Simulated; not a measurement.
# CaB6, PBEsol: a self-consistent calculation at fixed positions

Program: an electronic-structure code (development build), plane waves with its own PAW datasets. The cell is a slab in vacuum. It was generated, and needn't be a real material.

## Input

Lengths are in Å, energies in eV and positions fractional. Keys for the starting density, mixing and convergence are left out.

```yaml
crystal:
  lattice:
    - [4.125625, 0.0, 0.0]
    - [-0.035569, 4.078482, 0.0]
    - [0.0, 0.0, 20.02745071]
  atoms:
    - { symbol: Ca, position: [0.497443, 0.506147, 0.47257145] }
    - { symbol: B, position: [0.020166, 0.989254, 0.42441747] }
    - { symbol: B, position: [0.993706, 0.982946, 0.51056919] }
    - { symbol: B, position: [0.295863, 0.99362, 0.56610267] }
    - { symbol: B, position: [0.699281, 0.99744, 0.57455562] }
    - { symbol: B, position: [0.996887, 0.280809, 0.57044093] }
    - { symbol: B, position: [0.973905, 0.705935, 0.57558253] }
kpoints:
  mp_grid: { grid: [4, 5, 1], shift: [0.5, 0.5, 0.0] }
magnetization:
  spin_polarized: false
scf:
  occupations: { method: fermi_dirac, width: 0.1337 }
  lower_state_search: "off"
hamiltonian:
  pseudopotentials: { kind: paw }
  xc: pbesol
efield:
  axis: 3
  dipole_correction: true
basis:
  ecutwfc: 420
```

## Result

- Free energy: -2704.0952 eV per cell, -386.2993 eV per atom (its zero depends on the PAW datasets)
- Energy extrapolated to zero smearing: -2703.9758 eV per cell
- Valence electrons: 28
- k-points at the start of the run: 10
- Spin: not polarised

Electrons near each atom are the smooth valence density's integral over a sphere (radii in Å: Ca 1.40, B 1.15). The spheres may overlap, only waves up to 11 Å⁻¹ are summed, and the values aren't ionic charges.

| Atom | Electrons |
|---|---|
| Ca 1 | 8.37 |
| B 2 | 2.35 |
| B 3 | 3.59 |
| B 4 | 3.35 |
| B 5 | 3.41 |
| B 6 | 3.31 |
| B 7 | 3.27 |

Long-wave Fourier components of the smooth valence density, as its integral over the cell times exp(-iG·r), in electrons:

| h k l | d, Å | Re | Im |
|---|---|---|---|
| 0 0 1 | 20.027 | -25.8 | 2.31 |
| 0 0 2 | 10.014 | 20.0 | -3.77 |
| 0 0 3 | 6.676 | -12.5 | 3.87 |
| 0 0 4 | 5.007 | 5.43 | -2.57 |
| 1 0 0 | 4.125 | -0.27 | 0.06 |
| 0 1 0 | 4.079 | 0.09 | 0.69 |
| 1 0 1 | 4.041 | 0.29 | 1.54 |
| 1 0 -1 | 4.041 | 1.13 | -1.57 |
| 0 0 5 | 4.005 | -0.29 | 0.32 |
| 0 1 1 | 3.997 | 0.37 | 0.98 |
| 0 1 -1 | 3.997 | 0.35 | -2.24 |
| 1 0 2 | 3.814 | -1.16 | -3.05 |
| 1 0 -2 | 3.814 | -2.52 | 2.84 |
| 0 1 2 | 3.777 | -1.53 | -2.59 |

This state isn't known to be the ground state.
